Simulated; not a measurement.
# Rh3B2Sb, PBE with spin-orbit coupling: a self-consistent calculation at fixed positions

Program: an electronic-structure code (development build), plane waves with its own PAW datasets. The cell is a known structure type with other elements put in, then strained and with its atoms displaced. It was generated, and needn't be a real material.

## Input

Lengths are in Å, energies in eV and positions fractional. Keys for the starting density, mixing and convergence are left out.

```yaml
crystal:
  lattice:
    - [5.351908, -0.10178, 0.254538]
    - [-2.764099, 4.646848, -0.1272]
    - [0.143323, 4.5e-05, 2.970126]
  atoms:
    - { symbol: Rh, position: [0.065625, 0.545052, 0.5361] }
    - { symbol: Rh, position: [0.503405, 0.9986, 0.418109] }
    - { symbol: Rh, position: [0.493157, 0.505481, 0.404646] }
    - { symbol: B, position: [0.327775, 0.684652, 0.924417] }
    - { symbol: B, position: [0.73794, 0.397079, 0.066077] }
    - { symbol: Sb, position: [0.000758, 0.010753, 0.008211] }
kpoints:
  mp_grid: { grid: [4, 4, 6], shift: [0.5, 0.0, 0.0] }
magnetization:
  noncollinear: true
  spin_orbit: true
scf:
  occupations: { method: cold, width: 0.0775 }
hamiltonian:
  pseudopotentials: { kind: paw_fr }
  xc: pbe
basis:
  ecutwfc: 420
```

## Result

- Free energy: -26010.0174 eV per cell, -4335.0029 eV per atom (its zero depends on the PAW datasets)
- Energy extrapolated to zero smearing: -26010.0168 eV per cell
- Valence electrons: 72
- k-points at the start of the run: 48
- Spin: spinor wavefunctions, with every site's spin moment under 0.01 μB

Electrons near each atom are the smooth valence density's integral over a sphere (radii in Å: Rh 1.40, B 1.15, Sb 1.40). The spheres may overlap, only waves up to 11 Å⁻¹ are summed, and the values aren't ionic charges.

| Atom | Electrons |
|---|---|
| Rh 1 | 17.43 |
| Rh 2 | 16.90 |
| Rh 3 | 16.90 |
| B 4 | 4.05 |
| B 5 | 3.29 |
| Sb 6 | 13.09 |

Long-wave Fourier components of the smooth valence density, as its integral over the cell times exp(-iG·r), in electrons:

| h k l | d, Å | Re | Im |
|---|---|---|---|
| 1 -1 0 | 4.689 | -4.68 | 3.92 |
| 0 1 0 | 4.593 | -4.22 | 4.37 |
| 1 0 0 | 4.536 | -4.55 | -5.66 |
| 0 0 1 | 2.960 | -17.1 | -9.18 |
| 1 -2 0 | 2.700 | 0.35 | 2.59 |
| 2 -1 0 | 2.665 | 1.82 | 3.53 |
| 1 1 0 | 2.612 | 2.33 | 4.80 |
| 1 -1 1 | 2.602 | 15.6 | -4.88 |
| 1 0 1 | 2.578 | 16.2 | 15.1 |
| 0 1 1 | 2.491 | 13.2 | -4.55 |
| 0 1 -1 | 2.485 | 15.3 | -1.42 |
| 1 -1 -1 | 2.414 | 15.3 | 1.59 |
| 1 0 -1 | 2.390 | 12.0 | -6.80 |
| 2 -2 0 | 2.345 | 31.0 | -0.66 |

This state isn't known to be the ground state.
